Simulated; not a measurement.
# Gd2Ni2Mg3, PBE: a self-consistent calculation at fixed positions

Program: an electronic-structure code (development build), plane waves with its own PAW datasets. The cell is a known structure type with other elements put in, then strained and with its atoms displaced. It was generated, and needn't be a real material.

## Input

Lengths are in Å, energies in eV and positions fractional. Keys for the starting density, mixing and convergence are left out.

```yaml
crystal:
  lattice:
    - [4.158568, -0.092232, -0.135782]
    - [2.325035, -10.440653, -0.089683]
    - [0.124844, -0.00752, -3.786008]
  atoms:
    - { symbol: Gd, position: [0.186095, 0.643936, 0.960233] }
    - { symbol: Gd, position: [0.841063, 0.35687, 0.937421] }
    - { symbol: Ni, position: [0.321337, 0.421252, 0.515308] }
    - { symbol: Ni, position: [0.742681, 0.589585, 0.53358] }
    - { symbol: Mg, position: [0.364243, 0.142407, 0.496159] }
    - { symbol: Mg, position: [0.596931, 0.852546, 0.46134] }
    - { symbol: Mg, position: [0.978066, 0.989834, 0.941598] }
kpoints:
  mp_grid: { grid: [5, 2, 5], shift: [0.5, 0.0, 0.0] }
magnetization:
  spin_polarized: false
scf:
  occupations: { method: fermi_dirac }
  lower_state_search: "off"
hamiltonian:
  pseudopotentials: { kind: paw }
  xc: pbe
basis:
  ecutwfc: 420
```

## Result

- Free energy: -36102.2493 eV per cell, -5157.4642 eV per atom (its zero depends on the PAW datasets)
- Energy extrapolated to zero smearing: -36101.3612 eV per cell
- Valence electrons: 102
- k-points at the start of the run: 26
- Spin: not polarised

Electrons near each atom are the smooth valence density's integral over a sphere (radii in Å: Gd 1.40, Ni 1.38, Mg 1.40). The spheres may overlap, only waves up to 11 Å⁻¹ are summed, and the values aren't ionic charges.

| Atom | Electrons |
|---|---|
| Gd 1 | 15.91 |
| Gd 2 | 15.89 |
| Ni 3 | 17.54 |
| Ni 4 | 17.57 |
| Mg 5 | 8.85 |
| Mg 6 | 8.89 |
| Mg 7 | 8.84 |

Long-wave Fourier components of the smooth valence density, as its integral over the cell times exp(-iG·r), in electrons:

| h k l | d, Å | Re | Im |
|---|---|---|---|
| 0 1 0 | 10.386 | -30.1 | 1.89 |
| 0 2 0 | 5.193 | 13.5 | -0.09 |
| 1 1 0 | 4.104 | -5.65 | 0.52 |
| 1 0 0 | 4.033 | 0.81 | 0.12 |
| 0 0 1 | 3.780 | -14.2 | 13.3 |
| 1 2 0 | 3.632 | -2.31 | -2.68 |
| 0 1 1 | 3.554 | 10.3 | -6.84 |
| 0 1 -1 | 3.550 | 7.39 | 7.28 |
| 1 -1 0 | 3.489 | 5.61 | -0.80 |
| 0 3 0 | 3.462 | 15.4 | 0.56 |
| 0 2 1 | 3.059 | -6.59 | 4.91 |
| 0 2 -1 | 3.053 | -9.06 | -2.10 |
| 1 3 0 | 3.005 | 3.93 | 9.63 |
| 1 1 1 | 2.875 | 36.1 | 6.09 |

This state isn't known to be the ground state.
